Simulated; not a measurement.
# Ag2Gd2Sb4, PBE: a self-consistent calculation at fixed positions

Program: an electronic-structure code (development build), plane waves with its own PAW datasets. The cell is a known structure type with other elements put in, then strained and with its atoms displaced. It was generated, and needn't be a real material.

## Input

Lengths are in Å, energies in eV and positions fractional. Keys for the starting density, mixing and convergence are left out.

```yaml
crystal:
  lattice:
    - [4.353314, -0.016302, 0.030416]
    - [-0.016302, 4.364048, -0.012414]
    - [0.075268, -0.030719, 10.882749]
  atoms:
    - { symbol: Ag, position: [0.782404, 0.266268, 0.993928] }
    - { symbol: Ag, position: [0.264752, 0.7131, 0.04023] }
    - { symbol: Gd, position: [0.172624, 0.240018, 0.743655] }
    - { symbol: Gd, position: [0.723762, 0.750866, 0.25436] }
    - { symbol: Sb, position: [0.283128, 0.229338, 0.295157] }
    - { symbol: Sb, position: [0.807398, 0.736191, 0.689441] }
    - { symbol: Sb, position: [0.786745, 0.232284, 0.496422] }
    - { symbol: Sb, position: [0.26515, 0.783377, 0.512628] }
kpoints:
  mp_grid: { grid: [4, 4, 2], shift: [0.5, 0.0, 0.0] }
magnetization:
  spin_polarized: false
scf:
  occupations: { method: fermi_dirac }
  lower_state_search: "off"
hamiltonian:
  pseudopotentials: { kind: paw }
  xc: pbe
basis:
  ecutwfc: 420
```

## Result

- Free energy: -59769.1917 eV per cell, -7471.1490 eV per atom (its zero depends on the PAW datasets)
- Energy extrapolated to zero smearing: -59768.3490 eV per cell
- Valence electrons: 134
- k-points at the start of the run: 16
- Spin: not polarised

Electrons near each atom are the smooth valence density's integral over a sphere (radii in Å: Ag 1.40, Gd 1.40, Sb 1.40). The spheres may overlap, only waves up to 11 Å⁻¹ are summed, and the values aren't ionic charges.

| Atom | Electrons |
|---|---|
| Ag 1 | 17.89 |
| Ag 2 | 17.90 |
| Gd 3 | 15.99 |
| Gd 4 | 15.90 |
| Sb 5 | 13.23 |
| Sb 6 | 13.37 |
| Sb 7 | 13.20 |
| Sb 8 | 13.24 |

Long-wave Fourier components of the smooth valence density, as its integral over the cell times exp(-iG·r), in electrons:

| h k l | d, Å | Re | Im |
|---|---|---|---|
| 0 0 1 | 10.882 | -2.81 | -3.55 |
| 0 0 2 | 5.441 | 6.60 | -10.5 |
| 0 1 0 | 4.364 | -0.10 | -0.42 |
| 1 0 0 | 4.353 | 9.01 | 0.41 |
| 1 0 1 | 4.061 | 0.39 | 14.2 |
| 0 1 -1 | 4.058 | -16.9 | -0.86 |
| 0 1 1 | 4.043 | 0.02 | -1.95 |
| 1 0 -1 | 4.022 | -1.89 | -14.6 |
| 0 0 3 | 3.627 | 24.0 | -3.89 |
| 1 0 2 | 3.422 | -1.17 | -1.43 |
| 0 1 -2 | 3.413 | -22.0 | -3.45 |
| 0 1 2 | 3.395 | 17.3 | 1.21 |
| 1 0 -2 | 3.376 | -1.60 | 4.55 |
| 1 -1 0 | 3.093 | -5.46 | 6.77 |

This state isn't known to be the ground state.
